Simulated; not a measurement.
# Mo2P2O10, PBE: a self-consistent calculation at fixed positions

Program: an electronic-structure code (development build), plane waves with its own PAW datasets. The cell is disordered. It was generated, and needn't be a real material.

## Input

Lengths are in Å, energies in eV and positions fractional. Keys for the starting density, mixing and convergence are left out.

```yaml
crystal:
  lattice:
    - [5.947838, 0.094355, -0.920891]
    - [0.127238, 6.156535, 0.796167]
    - [0.200349, 0.232926, 5.350355]
  atoms:
    - { symbol: Mo, position: [0.818424, 0.731078, 0.574721] }
    - { symbol: Mo, position: [0.265476, 0.37878, 0.873193] }
    - { symbol: P, position: [0.09815, 0.45798, 0.329117] }
    - { symbol: P, position: [0.431149, 0.713582, 0.187511] }
    - { symbol: O, position: [0.011115, 0.786394, 0.035355] }
    - { symbol: O, position: [0.458314, 0.772362, 0.7717] }
    - { symbol: O, position: [0.700231, 0.038891, 0.134177] }
    - { symbol: O, position: [0.197921, 0.977417, 0.770349] }
    - { symbol: O, position: [0.099172, 0.051316, 0.199137] }
    - { symbol: O, position: [0.494637, 0.056561, 0.436479] }
    - { symbol: O, position: [0.225146, 0.802905, 0.481888] }
    - { symbol: O, position: [0.525892, 0.370864, 0.508411] }
    - { symbol: O, position: [0.753063, 0.296246, 0.840674] }
    - { symbol: O, position: [0.739567, 0.329837, 0.258741] }
kpoints:
  mp_grid: { grid: [3, 3, 4], shift: [0.5, 0.5, 0.5] }
magnetization:
  spin_polarized: false
scf:
  occupations: { method: fermi_dirac }
  lower_state_search: "off"
hamiltonian:
  pseudopotentials: { kind: paw }
  xc: pbe
basis:
  ecutwfc: 420
```

## Result

- Free energy: -17052.0022 eV per cell, -1218.0002 eV per atom (its zero depends on the PAW datasets)
- Energy extrapolated to zero smearing: -17051.7078 eV per cell
- Valence electrons: 98
- k-points at the start of the run: 18
- Spin: not polarised

Electrons near each atom are the smooth valence density's integral over a sphere (radii in Å: Mo 1.40, P 1.39, O 0.95). The spheres may overlap, only waves up to 11 Å⁻¹ are summed, and the values aren't ionic charges.

| Atom | Electrons |
|---|---|
| Mo 1 | 11.79 |
| Mo 2 | 11.83 |
| P 3 | 3.94 |
| P 4 | 3.87 |
| O 5 | 5.25 |
| O 6 | 5.31 |
| O 7 | 5.16 |
| O 8 | 5.21 |
| O 9 | 5.19 |
| O 10 | 5.18 |
| O 11 | 5.28 |
| O 12 | 5.23 |
| O 13 | 5.17 |
| O 14 | 5.20 |

Long-wave Fourier components of the smooth valence density, as its integral over the cell times exp(-iG·r), in electrons:

| h k l | d, Å | Re | Im |
|---|---|---|---|
| 0 1 0 | 6.113 | 2.83 | 3.79 |
| 1 0 0 | 5.975 | -2.19 | -3.36 |
| 0 0 1 | 5.242 | -3.55 | 3.90 |
| 0 1 1 | 4.375 | -4.48 | -16.3 |
| 1 1 0 | 4.354 | 4.13 | 5.95 |
| 1 0 -1 | 4.197 | 0.03 | -2.96 |
| 1 -1 0 | 4.197 | -0.06 | -8.90 |
| 1 0 1 | 3.725 | 14.5 | -9.30 |
| 0 1 -1 | 3.674 | 5.51 | -2.47 |
| 1 -1 -1 | 3.661 | 1.93 | 4.39 |
| 1 1 1 | 3.412 | 7.59 | -3.41 |
| 1 1 -1 | 3.289 | 2.74 | 8.21 |
| 0 2 0 | 3.056 | -9.83 | 15.7 |
| 1 -1 1 | 2.991 | 1.48 | 18.3 |

This state isn't known to be the ground state.
